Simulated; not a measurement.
# O6Ba2Te2, r2SCAN: a self-consistent calculation at fixed positions

Program: an electronic-structure code (development build), plane waves with its own PAW datasets. The cell matches entry 1524714 of the Crystallography Open Database, at 0.989 times its volume per atom.

## Input

Lengths are in Å, energies in eV and positions fractional. Keys for the starting density, mixing and convergence are left out.

```yaml
crystal:
  lattice:
    - [4.616378, 0.0, 0.0]
    - [0.0, 5.921679, 0.0]
    - [-1.998554, 0.0, 6.79052]
  atoms:
    - { symbol: O, position: [0.179, 0.012, 0.326] }
    - { symbol: O, position: [0.821, 0.512, 0.674] }
    - { symbol: O, position: [0.821, 0.988, 0.674] }
    - { symbol: O, position: [0.179, 0.488, 0.326] }
    - { symbol: O, position: [0.657, 0.25, 0.108] }
    - { symbol: O, position: [0.343, 0.75, 0.892] }
    - { symbol: Ba, position: [0.3382, 0.25, 0.6888] }
    - { symbol: Ba, position: [0.6618, 0.75, 0.3112] }
    - { symbol: Te, position: [0.0704, 0.25, 0.1488] }
    - { symbol: Te, position: [0.9296, 0.75, 0.8512] }
kpoints:
  mp_grid: { grid: [4, 3, 3], shift: [0.0, 0.0, 0.0] }
magnetization:
  spin_polarized: false
scf:
  occupations: { method: fermi_dirac }
  lower_state_search: "off"
hamiltonian:
  pseudopotentials: { kind: paw }
  xc: r2scan
basis:
  ecutwfc: 500
```

## Result

- Free energy: -29335.3948 eV per cell, -2933.5395 eV per atom (its zero depends on the PAW datasets)
- Energy extrapolated to zero smearing: -29335.3948 eV per cell
- Valence electrons: 88
- k-points at the start of the run: 14
- Spin: not polarised

Electrons near each atom are the smooth valence density's integral over a sphere (radii in Å: O 0.95, Ba 1.40, Te 1.40). The spheres may overlap, only waves up to 11 Å⁻¹ are summed, and the values aren't ionic charges.

| Atom | Electrons |
|---|---|
| O 1 | 5.76 |
| O 2 | 5.76 |
| O 3 | 5.76 |
| O 4 | 5.76 |
| O 5 | 5.74 |
| O 6 | 5.74 |
| Ba 7 | 7.33 |
| Ba 8 | 7.33 |
| Te 9 | 14.95 |
| Te 10 | 14.95 |

Long-wave Fourier components of the smooth valence density, as the integral over the cell of the density times exp(-iG·r), in electrons:

| h k l | d, Å | Re | Im |
|---|---|---|---|
| 0 0 1 | 6.790 | 9.10 | 0.00 |
| 0 1 1 | 4.463 | -16.5 | 0.00 |
| 0 1 -1 | 4.463 | 16.5 | 0.00 |
| 1 0 0 | 4.429 | 18.7 | 0.00 |
| 1 0 -1 | 4.307 | 16.7 | 0.00 |
| 1 1 0 | 3.546 | -9.66 | 0.00 |
| 1 -1 0 | 3.546 | 9.66 | 0.00 |
| 1 1 -1 | 3.483 | 20.8 | 0.00 |
| 1 -1 -1 | 3.483 | -20.8 | 0.00 |
| 0 0 2 | 3.395 | -21.0 | 0.00 |
| 1 0 1 | 3.307 | -6.53 | 0.00 |
| 1 0 -2 | 3.159 | -17.0 | 0.00 |
| 0 2 0 | 2.961 | -16.1 | 0.00 |
| 0 1 2 | 2.946 | -29.6 | 0.00 |

This state isn't known to be the ground state.
